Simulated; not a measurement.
# Na2P4Ag2N4, PBE: a self-consistent calculation at fixed positions

Program: an electronic-structure code (development build), plane waves with its own PAW datasets. The cell is disordered. It was generated, and needn't be a real material.

## Input

Lengths are in Å, energies in eV and positions fractional. Keys for the starting density, mixing and convergence are left out.

```yaml
crystal:
  lattice:
    - [7.159844, 1.248597, -0.149956]
    - [0.781478, 6.98757, -0.959827]
    - [0.68063, -0.504998, 6.06974]
  atoms:
    - { symbol: Na, position: [0.622531, 0.104545, 0.579556] }
    - { symbol: Na, position: [0.27506, 0.169016, 0.180163] }
    - { symbol: P, position: [0.760339, 0.483976, 0.798853] }
    - { symbol: P, position: [0.665027, 0.681174, 0.247164] }
    - { symbol: P, position: [0.13013, 0.204121, 0.701761] }
    - { symbol: P, position: [0.709063, 0.220269, 0.087852] }
    - { symbol: Ag, position: [0.305182, 0.553138, 0.911621] }
    - { symbol: Ag, position: [0.251566, 0.748564, 0.461855] }
    - { symbol: "N", position: [0.87097, 0.390365, 0.383187] }
    - { symbol: "N", position: [0.746552, 0.849867, 0.933977] }
    - { symbol: "N", position: [0.009934, 0.952666, 0.865605] }
    - { symbol: "N", position: [0.964655, 0.937147, 0.228715] }
kpoints:
  mp_grid: { grid: [3, 3, 3], shift: [0.5, 0.5, 0.0] }
magnetization:
  spin_polarized: false
scf:
  occupations: { method: fermi_dirac }
  lower_state_search: "off"
hamiltonian:
  pseudopotentials: { kind: paw }
  xc: pbe
basis:
  ecutwfc: 420
```

## Result

- Free energy: -22691.7627 eV per cell, -1890.9802 eV per atom (its zero depends on the PAW datasets)
- Energy extrapolated to zero smearing: -22691.6180 eV per cell
- Valence electrons: 96
- k-points at the start of the run: 14
- Spin: not polarised

Electrons near each atom are the smooth valence density's integral over a sphere (radii in Å: Na 1.40, P 1.39, Ag 1.40, N 1.02). The spheres may overlap, only waves up to 11 Å⁻¹ are summed, and the values aren't ionic charges.

| Atom | Electrons |
|---|---|
| Na 1 | 8.14 |
| Na 2 | 8.13 |
| P 3 | 3.85 |
| P 4 | 3.84 |
| P 5 | 3.89 |
| P 6 | 3.80 |
| Ag 7 | 17.75 |
| Ag 8 | 17.75 |
| N 9 | 4.22 |
| N 10 | 4.19 |
| N 11 | 4.17 |
| N 12 | 4.15 |

Long-wave Fourier components of the smooth valence density, as its integral over the cell times exp(-iG·r), in electrons:

| h k l | d, Å | Re | Im |
|---|---|---|---|
| 1 0 0 | 6.909 | -0.91 | -18.9 |
| 0 1 0 | 6.623 | -2.04 | 10.2 |
| 0 0 1 | 5.942 | 1.95 | 0.61 |
| 1 1 0 | 5.724 | 22.1 | 11.4 |
| 0 1 -1 | 5.048 | -8.83 | 1.76 |
| 1 0 1 | 4.854 | -0.50 | -2.13 |
| 1 1 -1 | 4.312 | 4.95 | 4.99 |
| 1 0 -1 | 4.222 | 0.22 | 3.45 |
| 1 -1 0 | 4.189 | -7.37 | 10.2 |
| 0 1 1 | 3.984 | -9.86 | -11.5 |
| 1 1 1 | 3.956 | -16.5 | 13.8 |
| 1 -1 1 | 3.875 | 17.3 | 8.19 |
| 2 1 0 | 3.533 | 8.77 | -26.3 |
| 2 0 0 | 3.454 | -32.9 | 3.87 |

This state isn't known to be the ground state.
